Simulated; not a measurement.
# Se2, PBE: a self-consistent calculation at fixed positions

Program: an electronic-structure code (development build), plane waves with its own PAW datasets. The system is an isolated atom, molecule or cluster in a periodic box.

## Input

Lengths are in Å, energies in eV and positions fractional. Keys for the starting density, mixing and convergence are left out.

```yaml
crystal:
  lattice:
    - [9.55974, 0.0, 0.0]
    - [0.0, 9.105195, 0.0]
    - [0.0, 0.0, 9.005033]
  atoms:
    - { symbol: Se, position: [0.840481, 0.682443, 0.803342] }
    - { symbol: Se, position: [0.625273, 0.532182, 0.63906] }
kpoints:
  mp_grid: { grid: [1, 1, 1], shift: [0.0, 0.0, 0.0] }
magnetization:
  spin_polarized: false
scf:
  occupations: { method: fermi_dirac }
  lower_state_search: "off"
hamiltonian:
  pseudopotentials: { kind: paw }
  xc: pbe
basis:
  ecutwfc: 420
```

## Result

- Free energy: -10934.7689 eV per cell, -5467.3845 eV per atom (its zero depends on the PAW datasets)
- Energy extrapolated to zero smearing: -10934.6299 eV per cell
- Valence electrons: 32
- k-points at the start of the run: 1
- Spin: not polarised

Electrons near each atom are the smooth valence density's integral over a sphere (radii in Å: Se 1.40). The spheres may overlap, only waves up to 11 Å⁻¹ are summed, and the values aren't ionic charges.

| Atom | Electrons |
|---|---|
| Se 1 | 14.46 |
| Se 2 | 14.46 |

Long-wave Fourier components of the smooth valence density, as its integral over the cell times exp(-iG·r), in electrons:

| h k l | d, Å | Re | Im |
|---|---|---|---|
| 1 0 0 | 9.560 | -2.56 | 23.7 |
| 0 1 0 | 9.105 | -21.1 | 16.9 |
| 0 0 1 | 9.005 | -4.75 | 26.0 |
| 1 1 0 | 6.593 | -6.47 | -10.2 |
| 1 -1 0 | 6.593 | 20.0 | -20.1 |
| 1 0 1 | 6.555 | -10.4 | -3.09 |
| 1 0 -1 | 6.555 | 28.5 | -2.09 |
| 0 1 1 | 6.403 | -7.57 | -14.1 |
| 0 1 -1 | 6.403 | 21.7 | 18.9 |
| 1 1 1 | 5.320 | -2.25 | 0.92 |
| 1 1 -1 | 5.320 | -16.4 | 15.2 |
| 1 -1 1 | 5.320 | 11.9 | 17.1 |
| 1 -1 -1 | 5.320 | -21.6 | -14.8 |
| 2 0 0 | 4.780 | -5.80 | -1.27 |

This state isn't known to be the ground state.
